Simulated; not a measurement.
# CrO3Ca, r2SCAN: a self-consistent calculation at fixed positions

Program: an electronic-structure code (development build), plane waves with its own PAW datasets. The cell is a known structure type with other elements put in, at an estimated volume. It was generated, and needn't be a real material.

## Input

Lengths are in Å, energies in eV and positions fractional. Keys for the starting density, mixing and convergence are left out.

```yaml
crystal:
  lattice:
    - [3.80920963, 0.0, 0.0]
    - [0.0, 3.80920963, 0.0]
    - [0.0, 0.0, 3.80920963]
  atoms:
    - { symbol: Cr, position: [0.0, 0.0, 0.0], spin: 2.0 }
    - { symbol: O, position: [0.5, 0.0, 0.0] }
    - { symbol: O, position: [0.0, 0.5, 0.0] }
    - { symbol: O, position: [0.0, 0.0, 0.5] }
    - { symbol: Ca, position: [0.5, 0.5, 0.5] }
kpoints:
  mp_grid: { grid: [5, 5, 5], shift: [0.0, 0.0, 0.0] }
magnetization:
  spin_polarized: true
scf:
  occupations: { method: fermi_dirac }
hamiltonian:
  pseudopotentials: { kind: paw }
  xc: r2scan
basis:
  ecutwfc: 500
```

## Result

- Free energy: -6915.4233 eV per cell, -1383.0847 eV per atom (its zero depends on the PAW datasets)
- Energy extrapolated to zero smearing: -6915.3615 eV per cell
- Valence electrons: 42
- k-points at the start of the run: 10
- Spin: collinear
- Total spin moment of the cell: about 2.0 μB

Electrons near each atom are the smooth valence density's integral over a sphere (radii in Å: Cr 1.40, O 0.95, Ca 1.40). The spheres may overlap, only waves up to 11 Å⁻¹ are summed, and the values aren't ionic charges. The spin moments are the program's own, from other spheres that don't overlap.

| Atom | Electrons | Spin moment, μB |
|---|---|---|
| Cr 1 | 14.68 | 1.69 |
| O 2 | 5.75 | -0.01 |
| O 3 | 5.75 | -0.01 |
| O 4 | 5.75 | -0.01 |
| Ca 5 | 8.34 | 0.00 |

Long-wave Fourier components of the smooth valence density, as the integral over the cell of the density times exp(-iG·r), in electrons:

| h k l | d, Å | Re | Im |
|---|---|---|---|
| 0 0 1 | 3.809 | 8.92 | 0.00 |
| 0 1 0 | 3.809 | 8.92 | 0.00 |
| 1 0 0 | 3.809 | 8.92 | 0.00 |
| 0 1 1 | 2.693 | 9.38 | 0.00 |
| 0 1 -1 | 2.693 | 9.38 | 0.00 |
| 1 0 1 | 2.693 | 9.38 | 0.00 |
| 1 0 -1 | 2.693 | 9.38 | 0.00 |
| 1 1 0 | 2.693 | 9.38 | 0.00 |
| 1 -1 0 | 2.693 | 9.38 | 0.00 |
| 1 1 1 | 2.199 | -7.18 | 0.00 |
| 1 1 -1 | 2.199 | -7.18 | 0.00 |
| 1 -1 1 | 2.199 | -7.18 | 0.00 |
| 1 -1 -1 | 2.199 | -7.18 | 0.00 |
| 0 0 2 | 1.905 | 18.0 | 0.00 |

This state isn't known to be the ground state.
